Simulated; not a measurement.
# O4F4Sb4, PBE: a self-consistent calculation at fixed positions

Program: an electronic-structure code (development build), plane waves with its own PAW datasets. The cell matches entry 1528321 of the Crystallography Open Database, at 1.006 times its volume per atom.

## Input

Lengths are in Å, energies in eV and positions fractional. Keys for the starting density, mixing and convergence are left out.

```yaml
crystal:
  lattice:
    - [8.890489, 0.0, 0.0]
    - [0.0, 4.107079, 0.0]
    - [0.0, 0.0, 5.493807]
  atoms:
    - { symbol: O, position: [0.0542, 0.75, 0.0903] }
    - { symbol: O, position: [0.4458, 0.25, 0.5903] }
    - { symbol: O, position: [0.5542, 0.75, 0.4097] }
    - { symbol: O, position: [0.9458, 0.25, 0.9097] }
    - { symbol: F, position: [0.2662, 0.25, 0.0473] }
    - { symbol: F, position: [0.2338, 0.75, 0.5473] }
    - { symbol: F, position: [0.7662, 0.25, 0.4527] }
    - { symbol: F, position: [0.7338, 0.75, 0.9527] }
    - { symbol: Sb, position: [0.07071, 0.25, 0.21242] }
    - { symbol: Sb, position: [0.42929, 0.75, 0.71242] }
    - { symbol: Sb, position: [0.57071, 0.25, 0.28758] }
    - { symbol: Sb, position: [0.92929, 0.75, 0.78758] }
kpoints:
  mp_grid: { grid: [2, 5, 4], shift: [0.0, 0.5, 0.0] }
magnetization:
  spin_polarized: false
scf:
  occupations: { method: gaussian, width: 0.2433 }
  lower_state_search: "off"
hamiltonian:
  pseudopotentials: { kind: paw }
  xc: pbe
basis:
  ecutwfc: 420
```

## Result

- Free energy: -31441.3102 eV per cell, -2620.1092 eV per atom (its zero depends on the PAW datasets)
- Energy extrapolated to zero smearing: -31441.3102 eV per cell
- Valence electrons: 112
- k-points at the start of the run: 18
- Spin: not polarised

Electrons near each atom are the smooth valence density's integral over a sphere (radii in Å: O 0.95, F 0.96, Sb 1.40). The spheres may overlap, only waves up to 11 Å⁻¹ are summed, and the values aren't ionic charges.

| Atom | Electrons |
|---|---|
| O 1 | 5.75 |
| O 2 | 5.75 |
| O 3 | 5.75 |
| O 4 | 5.75 |
| F 5 | 6.72 |
| F 6 | 6.72 |
| F 7 | 6.72 |
| F 8 | 6.72 |
| Sb 9 | 13.27 |
| Sb 10 | 13.27 |
| Sb 11 | 13.27 |
| Sb 12 | 13.27 |

Long-wave Fourier components of the smooth valence density, as its integral over the cell times exp(-iG·r), in electrons:

| h k l | d, Å | Re | Im |
|---|---|---|---|
| 1 0 1 | 4.673 | 24.1 | 0.00 |
| 1 0 -1 | 4.673 | 24.1 | 0.00 |
| 2 0 0 | 4.445 | 20.2 | 0.00 |
| 2 0 1 | 3.456 | -34.4 | 0.00 |
| 2 0 -1 | 3.456 | 34.4 | 0.00 |
| 0 1 1 | 3.289 | -33.0 | 0.00 |
| 0 1 -1 | 3.289 | 33.0 | 0.00 |
| 1 1 1 | 3.085 | -19.3 | 0.00 |
| 1 1 -1 | 3.085 | -19.3 | 0.00 |
| 1 -1 1 | 3.085 | 19.3 | 0.00 |
| 1 -1 -1 | 3.085 | 19.3 | 0.00 |
| 2 1 0 | 3.017 | -11.6 | 0.00 |
| 2 -1 0 | 3.017 | 11.6 | 0.00 |
| 0 0 2 | 2.747 | -4.56 | 0.00 |

This state isn't known to be the ground state.
